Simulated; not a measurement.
# Pb2Ti2O6, PBE +U: a self-consistent calculation at fixed positions

Program: an electronic-structure code (development build), plane waves with its own PAW datasets. The cell matches entry 2107522 of the Crystallography Open Database, at 1.031 times its volume per atom.

## Input

Lengths are in Å, energies in eV and positions fractional. Keys for the starting density, mixing and convergence are left out.

```yaml
crystal:
  lattice:
    - [3.94404424, 3.94404424, 0.0]
    - [3.94404424, -3.94404424, 0.0]
    - [0.0, 0.0, 4.18285069]
  atoms:
    - { symbol: Pb, position: [0.0, 0.0, 0.0] }
    - { symbol: Pb, position: [0.5, 0.5, 0.0] }
    - { symbol: Ti, position: [0.0, 0.5, 0.5368] }
    - { symbol: Ti, position: [0.5, 0.0, 0.5368] }
    - { symbol: O, position: [0.0, 0.5, 0.11] }
    - { symbol: O, position: [0.5, 0.0, 0.11] }
    - { symbol: O, position: [0.25, 0.25, 0.609] }
    - { symbol: O, position: [0.75, 0.75, 0.609] }
    - { symbol: O, position: [0.25, 0.75, 0.609] }
    - { symbol: O, position: [0.75, 0.25, 0.609] }
kpoints:
  mp_grid: { grid: [3, 3, 4], shift: [0.0, 0.0, 0.5] }
magnetization:
  spin_polarized: true
scf:
  occupations: { method: methfessel_paxton, width: 0.0531 }
hamiltonian:
  pseudopotentials: { kind: paw }
  xc: pbe
  hubbard:
    projectors: all-electron-ortho-atomic
    sites: [{ species: Ti, l: d, u_eff: 3.23 }]
basis:
  ecutwfc: 420
```

## Result

- Free energy: -32219.4114 eV per cell, -3221.9411 eV per atom (its zero depends on the PAW datasets)
- Energy extrapolated to zero smearing: -32219.4114 eV per cell
- Valence electrons: 88
- k-points at the start of the run: 6
- Spin: collinear, with every site's spin moment under 0.01 μB

Electrons near each atom are the smooth valence density's integral over a sphere (radii in Å: Pb 1.40, Ti 1.40, O 0.95). The spheres may overlap, only waves up to 11 Å⁻¹ are summed, and the values aren't ionic charges.

| Atom | Electrons |
|---|---|
| Pb 1 | 11.80 |
| Pb 2 | 11.80 |
| Ti 3 | 11.81 |
| Ti 4 | 11.81 |
| O 5 | 5.69 |
| O 6 | 5.69 |
| O 7 | 5.70 |
| O 8 | 5.70 |
| O 9 | 5.70 |
| O 10 | 5.70 |

Long-wave Fourier components of the smooth valence density, as its integral over the cell times exp(-iG·r), in electrons:

| h k l | d, Å | Re | Im |
|---|---|---|---|
| 0 0 1 | 4.183 | -5.88 | 10.5 |
| 1 1 0 | 3.944 | -8.58 | 0.00 |
| 1 -1 0 | 3.944 | -8.58 | 0.00 |
| 1 1 1 | 2.870 | 20.9 | 2.44 |
| 1 1 -1 | 2.870 | 20.9 | -2.44 |
| 1 -1 1 | 2.870 | 20.9 | 2.44 |
| 1 -1 -1 | 2.870 | 20.9 | -2.44 |
| 2 0 0 | 2.789 | 18.6 | 0.00 |
| 0 2 0 | 2.789 | 18.6 | 0.00 |
| 0 2 1 | 2.320 | 16.8 | -11.4 |
| 0 2 -1 | 2.320 | 16.8 | 11.4 |
| 2 0 1 | 2.320 | 16.8 | -11.4 |
| 2 0 -1 | 2.320 | 16.8 | 11.4 |
| 0 0 2 | 2.091 | 22.0 | -23.6 |

This state isn't known to be the ground state.
